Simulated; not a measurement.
# Na4O8Cr, PBE: a self-consistent calculation at fixed positions

Program: an electronic-structure code (development build), plane waves with its own PAW datasets. The cell is a crystal's, with a point defect. It was generated, and needn't be a real material.

## Input

Lengths are in Å, energies in eV and positions fractional. Keys for the starting density, mixing and convergence are left out.

```yaml
crystal:
  lattice:
    - [2.923356, 4.640362, 0.016155]
    - [2.968527, -4.668986, 0.014071]
    - [-0.036841, -0.001609, -7.203219]
  atoms:
    - { symbol: Na, position: [0.191128, 0.81282, 0.751788] }
    - { symbol: Na, position: [0.811041, 0.192456, 0.250668] }
    - { symbol: O, position: [0.725906, 0.80573, 0.747748] }
    - { symbol: O, position: [0.270876, 0.187389, 0.254272] }
    - { symbol: O, position: [0.816, 0.723514, 0.248988] }
    - { symbol: O, position: [0.192899, 0.271836, 0.752015] }
    - { symbol: O, position: [0.249288, 0.74502, 0.436352] }
    - { symbol: O, position: [0.743967, 0.247468, 0.938551] }
    - { symbol: O, position: [0.749883, 0.245974, 0.563815] }
    - { symbol: O, position: [0.24379, 0.747064, 0.062391] }
    - { symbol: Na, position: [0.502517, 0.503812, 0.999988] }
    - { symbol: Na, position: [0.501412, 0.502873, 0.496632] }
    - { symbol: Cr, position: [0.864679, 0.158359, 0.748376] }
kpoints:
  mp_grid: { grid: [4, 4, 3], shift: [0.5, 0.5, 0.5] }
magnetization:
  spin_polarized: false
scf:
  occupations: { method: fermi_dirac }
  lower_state_search: "off"
hamiltonian:
  pseudopotentials: { kind: paw }
  xc: pbe
basis:
  ecutwfc: 420
```

## Result

- Free energy: -13851.8813 eV per cell, -1065.5293 eV per atom (its zero depends on the PAW datasets)
- Energy extrapolated to zero smearing: -13851.5495 eV per cell
- Valence electrons: 98
- k-points at the start of the run: 24
- Spin: not polarised

Electrons near each atom are the smooth valence density's integral over a sphere (radii in Å: Na 1.40, O 0.95, Cr 1.40). The spheres may overlap, only waves up to 11 Å⁻¹ are summed, and the values aren't ionic charges.

| Atom | Electrons |
|---|---|
| Na 1 | 8.28 |
| Na 2 | 8.25 |
| O 3 | 5.59 |
| O 4 | 5.21 |
| O 5 | 5.20 |
| O 6 | 5.70 |
| O 7 | 5.19 |
| O 8 | 5.63 |
| O 9 | 5.68 |
| O 10 | 5.19 |
| Na 11 | 8.35 |
| Na 12 | 8.36 |
| Cr 13 | 16.43 |

Long-wave Fourier components of the smooth valence density, as its integral over the cell times exp(-iG·r), in electrons:

| h k l | d, Å | Re | Im |
|---|---|---|---|
| 0 0 1 | 7.203 | -0.13 | 12.5 |
| 0 1 0 | 5.000 | -1.22 | -9.55 |
| 1 0 0 | 4.957 | 0.39 | 8.87 |
| 1 -1 0 | 4.654 | -1.71 | 10.5 |
| 0 1 -1 | 4.124 | -3.91 | -6.17 |
| 1 0 -1 | 4.100 | 2.97 | -6.71 |
| 0 1 1 | 4.091 | 3.66 | 6.62 |
| 1 0 1 | 4.066 | -2.95 | 6.54 |
| 1 -1 -1 | 3.910 | 10.1 | 1.88 |
| 1 -1 1 | 3.908 | -10.4 | -3.05 |
| 0 0 2 | 3.602 | -15.8 | 0.46 |
| 1 1 0 | 2.946 | 35.8 | -1.47 |
| 0 1 -2 | 2.934 | -24.9 | 8.05 |
| 1 0 -2 | 2.926 | -26.8 | -5.78 |

This state isn't known to be the ground state.
